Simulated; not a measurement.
# Pb2Bi2Cl2O4, r2SCAN: a self-consistent calculation at fixed positions

Program: an electronic-structure code (development build), plane waves with its own PAW datasets. The cell is strained, with displaced atoms. It was generated, and needn't be a real material.

## Input

Lengths are in Å, energies in eV and positions fractional. Keys for the starting density, mixing and convergence are left out.

```yaml
crystal:
  lattice:
    - [-5.672732, 0.030756, -0.027712]
    - [0.030472, -5.453643, 0.044059]
    - [2.866961, -0.064475, 6.060628]
  atoms:
    - { symbol: Pb, position: [0.375547, 0.734057, 0.766376] }
    - { symbol: Pb, position: [0.624272, 0.264516, 0.227661] }
    - { symbol: Bi, position: [0.07117, 0.766224, 0.161637] }
    - { symbol: Bi, position: [0.904426, 0.266908, 0.82172] }
    - { symbol: Cl, position: [0.767566, 0.791005, 0.492084] }
    - { symbol: Cl, position: [0.210071, 0.246075, 0.476745] }
    - { symbol: O, position: [0.722901, 0.024939, 0.01208] }
    - { symbol: O, position: [0.244104, 0.500672, 0.9883] }
    - { symbol: O, position: [0.236847, 0.000639, 0.981038] }
    - { symbol: O, position: [0.749817, 0.497644, 0.974707] }
kpoints:
  mp_grid: { grid: [4, 4, 3], shift: [0.0, 0.0, 0.0] }
magnetization:
  spin_polarized: false
scf:
  occupations: { method: fermi_dirac, width: 0.0161 }
  lower_state_search: "off"
hamiltonian:
  pseudopotentials: { kind: paw }
  xc: r2scan
basis:
  ecutwfc: 500
```

## Result

- Free energy: -53108.1612 eV per cell, -5310.8161 eV per atom (its zero depends on the PAW datasets)
- Energy extrapolated to zero smearing: -53108.1612 eV per cell
- Valence electrons: 96
- k-points at the start of the run: 26
- Spin: not polarised

Electrons near each atom are the smooth valence density's integral over a sphere (radii in Å: Pb 1.40, Bi 1.40, Cl 1.28, O 0.95). The spheres may overlap, only waves up to 11 Å⁻¹ are summed, and the values aren't ionic charges.

| Atom | Electrons |
|---|---|
| Pb 1 | 11.89 |
| Pb 2 | 11.91 |
| Bi 3 | 12.68 |
| Bi 4 | 12.83 |
| Cl 5 | 6.23 |
| Cl 6 | 6.22 |
| O 7 | 5.68 |
| O 8 | 5.71 |
| O 9 | 5.67 |
| O 10 | 5.76 |

Long-wave Fourier components of the smooth valence density, as its integral over the cell times exp(-iG·r), in electrons:

| h k l | d, Å | Re | Im |
|---|---|---|---|
| 0 0 1 | 6.046 | 25.1 | 1.07 |
| 0 1 0 | 5.453 | -0.60 | -1.18 |
| 1 0 -1 | 5.155 | 0.26 | 0.55 |
| 1 0 0 | 5.116 | 6.13 | 1.58 |
| 0 1 1 | 4.082 | -3.36 | -3.13 |
| 0 1 -1 | 4.017 | 0.33 | 2.69 |
| 1 -1 -1 | 3.778 | 10.4 | -0.13 |
| 1 -1 0 | 3.737 | -13.4 | -0.23 |
| 1 1 0 | 3.725 | 15.0 | 0.23 |
| 1 1 -1 | 3.715 | -12.2 | -0.29 |
| 1 0 -2 | 3.301 | 7.16 | -0.79 |
| 1 0 1 | 3.271 | 8.04 | -0.14 |
| 0 0 2 | 3.023 | 1.56 | 2.41 |
| 1 -1 -2 | 2.849 | 28.9 | 0.35 |

This state isn't known to be the ground state.
